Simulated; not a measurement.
# NbCl6Cs2, PBE: a self-consistent calculation at fixed positions

Program: an electronic-structure code (development build), plane waves with its own PAW datasets. The cell is a known structure type with other elements put in, then strained and with its atoms displaced. It was generated, and needn't be a real material.

## Input

Lengths are in Å, energies in eV and positions fractional. Keys for the starting density, mixing and convergence are left out.

```yaml
crystal:
  lattice:
    - [7.260154, 0.025804, 0.004901]
    - [-3.60773, 6.319575, -0.009177]
    - [0.003886, -0.00616, 5.739418]
  atoms:
    - { symbol: Nb, position: [0.994055, 0.999183, 0.003697] }
    - { symbol: Cl, position: [0.174757, 0.825024, 0.25982] }
    - { symbol: Cl, position: [0.184445, 0.361833, 0.25436] }
    - { symbol: Cl, position: [0.651356, 0.82939, 0.273343] }
    - { symbol: Cl, position: [0.808935, 0.180177, 0.751222] }
    - { symbol: Cl, position: [0.354989, 0.163121, 0.741307] }
    - { symbol: Cl, position: [0.826504, 0.647341, 0.736184] }
    - { symbol: Cs, position: [0.329136, 0.670831, 0.746774] }
    - { symbol: Cs, position: [0.662362, 0.323369, 0.245067] }
kpoints:
  mp_grid: { grid: [3, 3, 3], shift: [0.0, 0.5, 0.0] }
magnetization:
  spin_polarized: false
scf:
  occupations: { method: fermi_dirac }
  lower_state_search: "off"
hamiltonian:
  pseudopotentials: { kind: paw }
  xc: pbe
basis:
  ecutwfc: 420
```

## Result

- Free energy: -22383.3834 eV per cell, -2487.0426 eV per atom (its zero depends on the PAW datasets)
- Energy extrapolated to zero smearing: -22383.2591 eV per cell
- Valence electrons: 73
- k-points at the start of the run: 14
- Spin: not polarised

Electrons near each atom are the smooth valence density's integral over a sphere (radii in Å: Nb 1.40, Cl 1.28, Cs 1.40). The spheres may overlap, only waves up to 11 Å⁻¹ are summed, and the values aren't ionic charges.

| Atom | Electrons |
|---|---|
| Nb 1 | 10.68 |
| Cl 2 | 6.15 |
| Cl 3 | 6.15 |
| Cl 4 | 6.15 |
| Cl 5 | 6.15 |
| Cl 6 | 6.15 |
| Cl 7 | 6.15 |
| Cs 8 | 6.70 |
| Cs 9 | 6.70 |

Long-wave Fourier components of the smooth valence density, as its integral over the cell times exp(-iG·r), in electrons:

| h k l | d, Å | Re | Im |
|---|---|---|---|
| 0 1 0 | 6.332 | 8.29 | 0.19 |
| 1 0 0 | 6.318 | 6.90 | 0.42 |
| 1 -1 0 | 6.279 | 5.79 | -0.50 |
| 0 0 1 | 5.739 | 8.24 | -0.18 |
| 0 1 -1 | 4.257 | 7.55 | -1.09 |
| 1 0 1 | 4.248 | 7.43 | -0.11 |
| 0 1 1 | 4.248 | 9.32 | -1.17 |
| 1 0 -1 | 4.248 | 10.3 | 0.55 |
| 1 -1 1 | 4.241 | 10.1 | -1.03 |
| 1 -1 -1 | 4.232 | 6.13 | 1.44 |
| 1 1 0 | 3.661 | 7.59 | 1.54 |
| 1 -2 0 | 3.638 | 7.63 | -1.38 |
| 2 -1 0 | 3.630 | 7.81 | 0.02 |
| 0 2 0 | 3.166 | -6.96 | 0.02 |

This state isn't known to be the ground state.
